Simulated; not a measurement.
# Hg4Ti4AsICa2, PBE: a self-consistent calculation at fixed positions

Program: an electronic-structure code (development build), plane waves with its own PAW datasets. The cell is a stack of two films. It was generated, and needn't be a real material.

## Input

Lengths are in Å, energies in eV and positions fractional. Keys for the starting density, mixing and convergence are left out.

```yaml
crystal:
  lattice:
    - [3.792204, -0.001062, -0.004142]
    - [1.126706, -3.473447, -0.01104]
    - [-0.024058, 0.061914, 22.001423]
  atoms:
    - { symbol: Hg, position: [0.681781, 0.045505, 0.095994] }
    - { symbol: Hg, position: [0.814325, 0.096601, 0.225813] }
    - { symbol: Hg, position: [0.781669, 0.15664, 0.379961] }
    - { symbol: Hg, position: [0.874536, 0.004383, 0.503772] }
    - { symbol: Ti, position: [0.238351, 0.532584, 0.029903] }
    - { symbol: Ti, position: [0.332161, 0.610199, 0.164923] }
    - { symbol: Ti, position: [0.385675, 0.504633, 0.299159] }
    - { symbol: Ti, position: [0.302717, 0.616682, 0.431738] }
    - { symbol: As, position: [0.411844, 0.494781, 0.700936] }
    - { symbol: I, position: [0.724299, 0.834539, 0.910797] }
    - { symbol: Ca, position: [0.000537, 0.053895, 0.787049] }
    - { symbol: Ca, position: [0.752764, 0.68559, 0.610811] }
kpoints:
  mp_grid: { grid: [5, 5, 1], shift: [0.0, 0.5, 0.0] }
magnetization:
  spin_polarized: false
scf:
  occupations: { method: fermi_dirac }
  lower_state_search: "off"
hamiltonian:
  pseudopotentials: { kind: paw }
  xc: pbe
basis:
  ecutwfc: 420
```

## Result

- Free energy: -81252.2258 eV per cell, -6771.0188 eV per atom (its zero depends on the PAW datasets)
- Energy extrapolated to zero smearing: -81252.0196 eV per cell
- Valence electrons: 180
- k-points at the start of the run: 13
- Spin: not polarised

Electrons near each atom are the smooth valence density's integral over a sphere (radii in Å: Hg 1.40, Ti 1.40, As 1.40, I 1.40, Ca 1.40). The spheres may overlap, only waves up to 11 Å⁻¹ are summed, and the values aren't ionic charges.

| Atom | Electrons |
|---|---|
| Hg 1 | 18.89 |
| Hg 2 | 18.91 |
| Hg 3 | 19.01 |
| Hg 4 | 18.81 |
| Ti 5 | 10.63 |
| Ti 6 | 10.94 |
| Ti 7 | 10.90 |
| Ti 8 | 11.12 |
| As 9 | 14.06 |
| I 10 | 15.11 |
| Ca 11 | 8.43 |
| Ca 12 | 8.56 |

Long-wave Fourier components of the smooth valence density, as its integral over the cell times exp(-iG·r), in electrons:

| h k l | d, Å | Re | Im |
|---|---|---|---|
| 0 0 1 | 22.001 | -7.20 | -33.6 |
| 0 0 2 | 11.001 | 0.67 | -3.25 |
| 0 0 3 | 7.334 | -6.86 | -16.5 |
| 0 0 4 | 5.500 | -2.17 | 15.5 |
| 0 0 5 | 4.400 | -13.9 | -4.26 |
| 0 0 6 | 3.667 | -16.1 | -17.5 |
| 1 0 0 | 3.607 | -4.82 | 33.5 |
| 1 0 -1 | 3.559 | -19.3 | -6.74 |
| 1 0 1 | 3.559 | -1.73 | -1.11 |
| 0 1 0 | 3.473 | 16.3 | 1.71 |
| 0 1 -1 | 3.434 | 18.9 | 17.0 |
| 1 0 -2 | 3.428 | 14.7 | -1.22 |
| 0 1 1 | 3.428 | -15.5 | -3.02 |
| 1 0 2 | 3.427 | 4.71 | 19.1 |

This state isn't known to be the ground state.
